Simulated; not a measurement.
# Cl2O2Sc2, r2SCAN: a self-consistent calculation at fixed positions

Program: an electronic-structure code (development build), plane waves with its own PAW datasets. The cell is a known structure type with other elements put in, at an estimated volume. It was generated, and needn't be a real material.

## Input

Lengths are in Å, energies in eV and positions fractional. Keys for the starting density, mixing and convergence are left out.

```yaml
crystal:
  lattice:
    - [3.457378, 0.0, 0.0]
    - [0.0, 3.850587, 0.0]
    - [0.0, 0.0, 8.471817]
  atoms:
    - { symbol: Cl, position: [0.25, 0.25, 0.16758] }
    - { symbol: Cl, position: [0.75, 0.75, 0.83242] }
    - { symbol: O, position: [0.75, 0.75, 0.4679] }
    - { symbol: O, position: [0.25, 0.25, 0.5321] }
    - { symbol: Sc, position: [0.75, 0.25, 0.39341] }
    - { symbol: Sc, position: [0.25, 0.75, 0.60659] }
kpoints:
  mp_grid: { grid: [5, 5, 2], shift: [0.0, 0.0, 0.5] }
magnetization:
  spin_polarized: false
scf:
  occupations: { method: gaussian, width: 0.1221 }
  lower_state_search: "off"
hamiltonian:
  pseudopotentials: { kind: paw }
  xc: r2scan
basis:
  ecutwfc: 500
```

## Result

- Free energy: -7599.6631 eV per cell, -1266.6105 eV per atom (its zero depends on the PAW datasets)
- Energy extrapolated to zero smearing: -7599.6631 eV per cell
- Valence electrons: 48
- k-points at the start of the run: 9
- Spin: not polarised

Electrons near each atom are the smooth valence density's integral over a sphere (radii in Å: Cl 1.28, O 0.95, Sc 1.40). The spheres may overlap, only waves up to 11 Å⁻¹ are summed, and the values aren't ionic charges.

| Atom | Electrons |
|---|---|
| Cl 1 | 6.23 |
| Cl 2 | 6.23 |
| O 3 | 5.85 |
| O 4 | 5.85 |
| Sc 5 | 10.00 |
| Sc 6 | 10.00 |

Long-wave Fourier components of the smooth valence density, as its integral over the cell times exp(-iG·r), in electrons:

| h k l | d, Å | Re | Im |
|---|---|---|---|
| 0 0 1 | 8.472 | -20.5 | 0.00 |
| 0 0 2 | 4.236 | 8.25 | 0.00 |
| 0 1 1 | 3.506 | -14.2 | 0.00 |
| 0 1 -1 | 3.506 | 14.2 | 0.00 |
| 1 0 1 | 3.201 | 3.27 | 0.00 |
| 1 0 -1 | 3.201 | -3.27 | 0.00 |
| 0 1 2 | 2.849 | 2.78 | 0.00 |
| 0 1 -2 | 2.849 | -2.78 | 0.00 |
| 0 0 3 | 2.824 | -8.70 | 0.00 |
| 1 0 2 | 2.679 | -19.3 | 0.00 |
| 1 0 -2 | 2.679 | 19.3 | 0.00 |
| 1 1 0 | 2.573 | -2.68 | 0.00 |
| 1 -1 0 | 2.573 | 2.68 | 0.00 |
| 1 1 1 | 2.462 | -2.86 | 0.00 |

This state isn't known to be the ground state.
